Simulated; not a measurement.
# Hg3Tl, PBE: a self-consistent calculation at fixed positions

Program: an electronic-structure code (development build), plane waves with its own PAW datasets. The cell is strained, with displaced atoms. It was generated, and needn't be a real material.

## Input

Lengths are in Å, energies in eV and positions fractional. Keys for the starting density, mixing and convergence are left out.

```yaml
crystal:
  lattice:
    - [4.639236, -0.04392, 0.016886]
    - [-0.04392, 4.613069, -0.011408]
    - [0.016886, -0.011408, 4.714314]
  atoms:
    - { symbol: Hg, position: [0.031689, 0.516673, 0.540134] }
    - { symbol: Hg, position: [0.470594, 0.965216, 0.491463] }
    - { symbol: Hg, position: [0.485855, 0.528427, 0.025553] }
    - { symbol: Tl, position: [0.985831, 0.028076, 0.008494] }
kpoints:
  mp_grid: { grid: [4, 4, 4], shift: [0.0, 0.0, 0.0] }
magnetization:
  spin_polarized: false
scf:
  occupations: { method: fermi_dirac, width: 0.0178 }
  lower_state_search: "off"
hamiltonian:
  pseudopotentials: { kind: paw }
  xc: pbe
basis:
  ecutwfc: 420
```

## Result

- Free energy: -52884.2012 eV per cell, -13221.0503 eV per atom (its zero depends on the PAW datasets)
- Energy extrapolated to zero smearing: -52884.1997 eV per cell
- Valence electrons: 73
- k-points at the start of the run: 36
- Spin: not polarised

Electrons near each atom are the smooth valence density's integral over a sphere (radii in Å: Hg 1.40, Tl 1.40). The spheres may overlap, only waves up to 11 Å⁻¹ are summed, and the values aren't ionic charges.

| Atom | Electrons |
|---|---|
| Hg 1 | 18.55 |
| Hg 2 | 18.55 |
| Hg 3 | 18.55 |
| Tl 4 | 11.25 |

Long-wave Fourier components of the smooth valence density, as its integral over the cell times exp(-iG·r), in electrons:

| h k l | d, Å | Re | Im |
|---|---|---|---|
| 0 0 1 | 4.714 | -6.21 | 0.07 |
| 1 0 0 | 4.638 | -6.53 | -6.73 |
| 0 1 0 | 4.612 | -6.70 | 6.34 |
| 1 0 1 | 3.318 | -4.88 | 10.3 |
| 0 1 -1 | 3.305 | -5.90 | -0.90 |
| 1 -1 0 | 3.302 | -6.53 | 7.26 |
| 1 0 -1 | 3.295 | -5.63 | -1.21 |
| 0 1 1 | 3.289 | -5.65 | -5.56 |
| 1 1 0 | 3.240 | -4.21 | -3.08 |
| 1 -1 1 | 2.716 | 39.5 | -1.14 |
| 1 -1 -1 | 2.694 | 38.6 | 7.40 |
| 1 1 1 | 2.672 | 36.4 | -4.60 |
| 1 1 -1 | 2.668 | 38.9 | 3.86 |
| 0 0 2 | 2.357 | 32.6 | -7.31 |

This state isn't known to be the ground state.
